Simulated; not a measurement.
# Ca2Al7Ag2, r2SCAN: a self-consistent calculation at fixed positions

Program: an electronic-structure code (development build), plane waves with its own PAW datasets. The cell is a crystal's, with a point defect. It was generated, and needn't be a real material.

## Input

Lengths are in Å, energies in eV and positions fractional. Keys for the starting density, mixing and convergence are left out.

```yaml
crystal:
  lattice:
    - [2.693255, 4.716016, -0.015075]
    - [-2.696514, 4.717897, -0.031974]
    - [0.027965, -3.187844, 8.611709]
  atoms:
    - { symbol: Ca, position: [0.861399, 0.829983, 0.553424] }
    - { symbol: Al, position: [0.561186, 0.583938, 0.238903] }
    - { symbol: Al, position: [0.074622, 0.608158, 0.262322] }
    - { symbol: Al, position: [0.604174, 0.076607, 0.269418] }
    - { symbol: Al, position: [0.919514, 0.417851, 0.745402] }
    - { symbol: Al, position: [0.421132, 0.413805, 0.751938] }
    - { symbol: Al, position: [0.378097, 0.910739, 0.7365] }
    - { symbol: Al, position: [0.488289, 0.514369, 0.497807] }
    - { symbol: Ca, position: [0.991045, 4.9e-05, 0.991959] }
    - { symbol: Ag, position: [0.343634, 0.350183, 0.011951] }
    - { symbol: Ag, position: [0.659371, 0.67359, 0.006496] }
kpoints:
  mp_grid: { grid: [4, 4, 2], shift: [0.0, 0.0, 0.5] }
magnetization:
  spin_polarized: false
scf:
  occupations: { method: fermi_dirac, width: 0.0631 }
  lower_state_search: "off"
hamiltonian:
  pseudopotentials: { kind: paw }
  xc: r2scan
basis:
  ecutwfc: 500
```

## Result

- Free energy: -22634.7668 eV per cell, -2057.7061 eV per atom (its zero depends on the PAW datasets)
- Energy extrapolated to zero smearing: -22634.7433 eV per cell
- Valence electrons: 79
- k-points at the start of the run: 16
- Spin: not polarised

Electrons near each atom are the smooth valence density's integral over a sphere (radii in Å: Ca 1.40, Al 1.40, Ag 1.40). The spheres may overlap, only waves up to 11 Å⁻¹ are summed, and the values aren't ionic charges.

| Atom | Electrons |
|---|---|
| Ca 1 | 8.60 |
| Al 2 | 2.30 |
| Al 3 | 2.23 |
| Al 4 | 2.19 |
| Al 5 | 2.17 |
| Al 6 | 2.19 |
| Al 7 | 2.21 |
| Al 8 | 2.28 |
| Ca 9 | 8.44 |
| Ag 10 | 18.32 |
| Ag 11 | 18.30 |

Long-wave Fourier components of the smooth valence density, as its integral over the cell times exp(-iG·r), in electrons:

| h k l | d, Å | Re | Im |
|---|---|---|---|
| 0 0 1 | 8.596 | 33.2 | 1.38 |
| 1 1 -1 | 4.648 | -5.92 | -5.39 |
| 1 0 0 | 4.604 | -8.87 | 5.92 |
| 0 1 0 | 4.597 | -9.53 | 8.24 |
| 1 1 0 | 4.415 | -7.71 | 8.37 |
| 0 1 -1 | 4.415 | -10.4 | -7.23 |
| 1 0 -1 | 4.397 | -12.2 | -7.54 |
| 0 0 2 | 4.298 | 36.6 | -7.14 |
| 1 1 -2 | 3.825 | -10.0 | 2.76 |
| 1 0 1 | 3.787 | -13.1 | -1.32 |
| 0 1 1 | 3.769 | -11.9 | -2.25 |
| 0 1 -2 | 3.484 | -8.27 | 4.76 |
| 1 0 -2 | 3.464 | -7.39 | 4.37 |
| 1 1 1 | 3.463 | -3.81 | -4.06 |

This state isn't known to be the ground state.
